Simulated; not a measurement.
# Pd2N2Sr4B4Tm2C4, PBE: a self-consistent calculation at fixed positions

Program: an electronic-structure code (development build), plane waves with its own PAW datasets. The cell is a stack of two films. It was generated, and needn't be a real material.

## Input

Lengths are in Å, energies in eV and positions fractional. Keys for the starting density, mixing and convergence are left out.

```yaml
crystal:
  lattice:
    - [5.061084, -0.068678, 0.034777]
    - [-0.047178, 3.554086, 0.075229]
    - [0.101161, 0.318553, 15.04273]
  atoms:
    - { symbol: Pd, position: [0.90964, 0.657234, 0.130368] }
    - { symbol: Pd, position: [0.373102, 0.702574, 0.249244] }
    - { symbol: "N", position: [0.916498, 0.65104, 0.436474] }
    - { symbol: "N", position: [0.412012, 0.15714, 0.543057] }
    - { symbol: Sr, position: [0.890306, 0.118656, 0.529741] }
    - { symbol: Sr, position: [0.436129, 0.676913, 0.454383] }
    - { symbol: Sr, position: [0.924134, 0.183282, 0.301189] }
    - { symbol: Sr, position: [0.43697, 0.154762, 0.072144] }
    - { symbol: B, position: [0.328072, 0.915488, 0.756218] }
    - { symbol: B, position: [0.841806, 0.019564, 0.697745] }
    - { symbol: B, position: [0.619691, 0.902043, 0.857223] }
    - { symbol: B, position: [0.117213, 0.01363, 0.934609] }
    - { symbol: Tm, position: [0.476214, 0.501019, 0.651479] }
    - { symbol: Tm, position: [0.951744, 0.424591, 0.825681] }
    - { symbol: C, position: [0.175573, 0.019774, 0.697854] }
    - { symbol: C, position: [0.654312, 0.99407, 0.767056] }
    - { symbol: C, position: [0.846666, 0.960086, 0.93525] }
    - { symbol: C, position: [0.322138, 0.906385, 0.887824] }
kpoints:
  mp_grid: { grid: [4, 5, 2], shift: [0.5, 0.5, 0.0] }
magnetization:
  spin_polarized: false
scf:
  occupations: { method: fermi_dirac }
  lower_state_search: "off"
hamiltonian:
  pseudopotentials: { kind: paw }
  xc: pbe
basis:
  ecutwfc: 420
```

## Result

- Free energy: -56336.0588 eV per cell, -3129.7810 eV per atom (its zero depends on the PAW datasets)
- Energy extrapolated to zero smearing: -56335.6903 eV per cell
- Valence electrons: 160
- k-points at the start of the run: 20
- Spin: not polarised

Electrons near each atom are the smooth valence density's integral over a sphere (radii in Å: Pd 1.40, N 1.02, Sr 1.40, B 1.15, Tm 1.40, C 1.06). The spheres may overlap, only waves up to 11 Å⁻¹ are summed, and the values aren't ionic charges.

| Atom | Electrons |
|---|---|
| Pd 1 | 17.14 |
| Pd 2 | 17.19 |
| N 3 | 4.79 |
| N 4 | 4.93 |
| Sr 5 | 8.54 |
| Sr 6 | 8.52 |
| Sr 7 | 8.15 |
| Sr 8 | 8.07 |
| B 9 | 4.14 |
| B 10 | 3.56 |
| B 11 | 4.03 |
| B 12 | 4.28 |
| Tm 13 | 21.32 |
| Tm 14 | 21.22 |
| C 15 | 4.39 |
| C 16 | 4.66 |
| C 17 | 4.10 |
| C 18 | 4.28 |

Long-wave Fourier components of the smooth valence density, as its integral over the cell times exp(-iG·r), in electrons:

| h k l | d, Å | Re | Im |
|---|---|---|---|
| 0 0 1 | 15.031 | -3.65 | 13.8 |
| 0 0 2 | 7.516 | -22.9 | -10.7 |
| 1 0 0 | 5.059 | 0.76 | 1.98 |
| 0 0 3 | 5.011 | -19.6 | 3.56 |
| 1 0 1 | 4.816 | 16.1 | 3.31 |
| 1 0 -1 | 4.774 | 26.7 | 7.06 |
| 1 0 2 | 4.225 | -4.61 | 30.1 |
| 1 0 -2 | 4.169 | 2.47 | -19.8 |
| 0 0 4 | 3.758 | -9.65 | -4.76 |
| 1 0 3 | 3.586 | -19.9 | -25.8 |
| 0 1 0 | 3.551 | -19.7 | 10.8 |
| 1 0 -3 | 3.535 | -44.4 | 0.01 |
| 0 1 1 | 3.489 | 26.5 | -3.07 |
| 0 1 -1 | 3.423 | -18.3 | 9.07 |

This state isn't known to be the ground state.
